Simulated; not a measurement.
# Cs2Au2, a composed functional: a self-consistent calculation at fixed positions

Program: an electronic-structure code (development build), plane waves with its own PAW datasets. The cell is strained, with displaced atoms. It was generated, and needn't be a real material.

## Input

Lengths are in Å, energies in eV and positions fractional. Keys for the starting density, mixing and convergence are left out.

```yaml
crystal:
  lattice:
    - [8.425476, -0.167203, 0.049239]
    - [-0.083601, 4.230136, -0.047022]
    - [0.024619, -0.047022, 4.214625]
  atoms:
    - { symbol: Cs, position: [0.235923, 0.477473, 0.544038] }
    - { symbol: Cs, position: [0.764187, 0.502435, 0.546581] }
    - { symbol: Au, position: [0.97662, 0.971951, 0.017589] }
    - { symbol: Au, position: [0.505154, 0.966721, 0.947193] }
kpoints:
  mp_grid: { grid: [1, 3, 3], shift: [0, 0, 0] }
magnetization:
  spin_polarized: false
scf:
  occupations: { method: fermi_dirac }
hamiltonian:
  pseudopotentials: { kind: paw }
  xc: { preset: r2scan0, exx: 0.127 }
basis:
  ecutwfc: 500
```

## Result

The hybrid ran on the mesh above. Its free energy and density were then corrected to a 2×4×4 mesh, by adding the change that an r2SCAN run showed between the two meshes.

- Free energy: -37697.2721 eV per cell, -9424.3180 eV per atom (its zero depends on the PAW datasets)
- Valence electrons: 56
- k-points at the start of the run: 5
- Spin: not polarised

Electrons near each atom are the smooth valence density's integral over a sphere (radii in Å: Cs 1.40, Au 1.40). The spheres may overlap, only waves up to 11 Å⁻¹ are summed, and the values aren't ionic charges.

| Atom | Electrons |
|---|---|
| Cs 1 | 6.69 |
| Cs 2 | 6.70 |
| Au 3 | 17.85 |
| Au 4 | 17.82 |

Long-wave Fourier components of the smooth valence density, as its integral over the cell times exp(-iG·r), in electrons:

| h k l | d, Å | Re | Im |
|---|---|---|---|
| 1 0 0 | 8.420 | 1.14 | 3.21 |
| 0 1 0 | 4.227 | 19.4 | 5.08 |
| 0 0 1 | 4.214 | 19.4 | 5.98 |
| 2 0 0 | 4.210 | 19.4 | 3.35 |
| 1 -1 0 | 3.839 | 0.30 | 2.96 |
| 1 0 1 | 3.785 | -0.19 | -3.42 |
| 1 0 -1 | 3.752 | -0.22 | 8.32 |
| 1 1 0 | 3.719 | -1.92 | 1.85 |
| 2 -1 0 | 3.043 | 29.5 | -2.23 |
| 0 1 -1 | 3.017 | 28.8 | 3.95 |
| 2 0 1 | 2.995 | 28.6 | 3.64 |
| 2 0 -1 | 2.962 | 27.0 | 1.67 |
| 0 1 1 | 2.952 | 27.2 | 5.53 |
| 2 1 0 | 2.926 | 27.1 | 7.24 |

This state isn't known to be the ground state.
